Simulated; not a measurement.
# IrGaRh2Sm2, r2SCAN: a self-consistent calculation at fixed positions

Program: an electronic-structure code (development build), plane waves with its own PAW datasets. The cell is a stack of two films. It was generated, and needn't be a real material.

## Input

Lengths are in Å, energies in eV and positions fractional. Keys for the starting density, mixing and convergence are left out.

```yaml
crystal:
  lattice:
    - [3.219459, -0.001245, -0.000874]
    - [-0.001485, 3.847563, 0.003916]
    - [-0.002538, 0.009535, 9.33604]
  atoms:
    - { symbol: Ir, position: [0.882788, 0.915649, 0.124517], spin: 1.0 }
    - { symbol: Ga, position: [0.434834, 0.419832, 0.138785] }
    - { symbol: Rh, position: [0.67876, 0.855466, 0.576736], spin: 1.0 }
    - { symbol: Rh, position: [0.607892, 0.793801, 0.857341], spin: 1.0 }
    - { symbol: Sm, position: [0.021093, 0.331198, 0.351117], spin: 5.0 }
    - { symbol: Sm, position: [0.051581, 0.347633, 0.715111], spin: 5.0 }
kpoints:
  mp_grid: { grid: [6, 5, 2], shift: [0.5, 0.0, 0.0] }
magnetization:
  spin_polarized: true
scf:
  occupations: { method: fermi_dirac }
hamiltonian:
  pseudopotentials: { kind: paw }
  xc: r2scan
basis:
  ecutwfc: 500
```

## Result

- Free energy: -45085.1933 eV per cell, -7514.1989 eV per atom (its zero depends on the PAW datasets)
- Energy extrapolated to zero smearing: -45085.0887 eV per cell
- Valence electrons: 96
- k-points at the start of the run: 30
- Spin: collinear
- Total spin moment of the cell: about 11.0 μB

Electrons near each atom are the smooth valence density's integral over a sphere (radii in Å: Ir 1.40, Ga 1.40, Rh 1.40, Sm 1.40). The spheres may overlap, only waves up to 11 Å⁻¹ are summed, and the values aren't ionic charges. The spin moments are the program's own, from other spheres that don't overlap.

| Atom | Electrons | Spin moment, μB |
|---|---|---|
| Ir 1 | 16.14 | -0.03 |
| Ga 2 | 12.68 | 0.04 |
| Rh 3 | 16.41 | -0.22 |
| Rh 4 | 16.32 | -0.33 |
| Sm 5 | 14.07 | 5.40 |
| Sm 6 | 14.11 | 5.25 |

Long-wave Fourier components of the smooth valence density, as its integral over the cell times exp(-iG·r), in electrons:

| h k l | d, Å | Re | Im |
|---|---|---|---|
| 0 0 1 | 9.336 | 3.13 | 1.86 |
| 0 0 2 | 4.668 | -11.5 | -15.9 |
| 0 1 0 | 3.848 | 1.53 | 5.54 |
| 0 1 1 | 3.560 | -11.2 | 10.8 |
| 0 1 -1 | 3.555 | 13.3 | 2.87 |
| 1 0 0 | 3.220 | 3.55 | 16.7 |
| 0 0 3 | 3.112 | -12.7 | -6.10 |
| 1 0 -1 | 3.044 | -2.11 | 5.97 |
| 1 0 1 | 3.043 | -14.3 | -7.25 |
| 0 1 2 | 2.972 | 12.1 | 6.63 |
| 0 1 -2 | 2.966 | 8.48 | 17.1 |
| 1 0 -2 | 2.651 | -11.9 | 5.22 |
| 1 0 2 | 2.650 | -4.30 | 8.07 |
| 1 -1 0 | 2.470 | 18.6 | 30.2 |

This state isn't known to be the ground state. An open f shell has many self-consistent states, and a run often ends in a higher one.
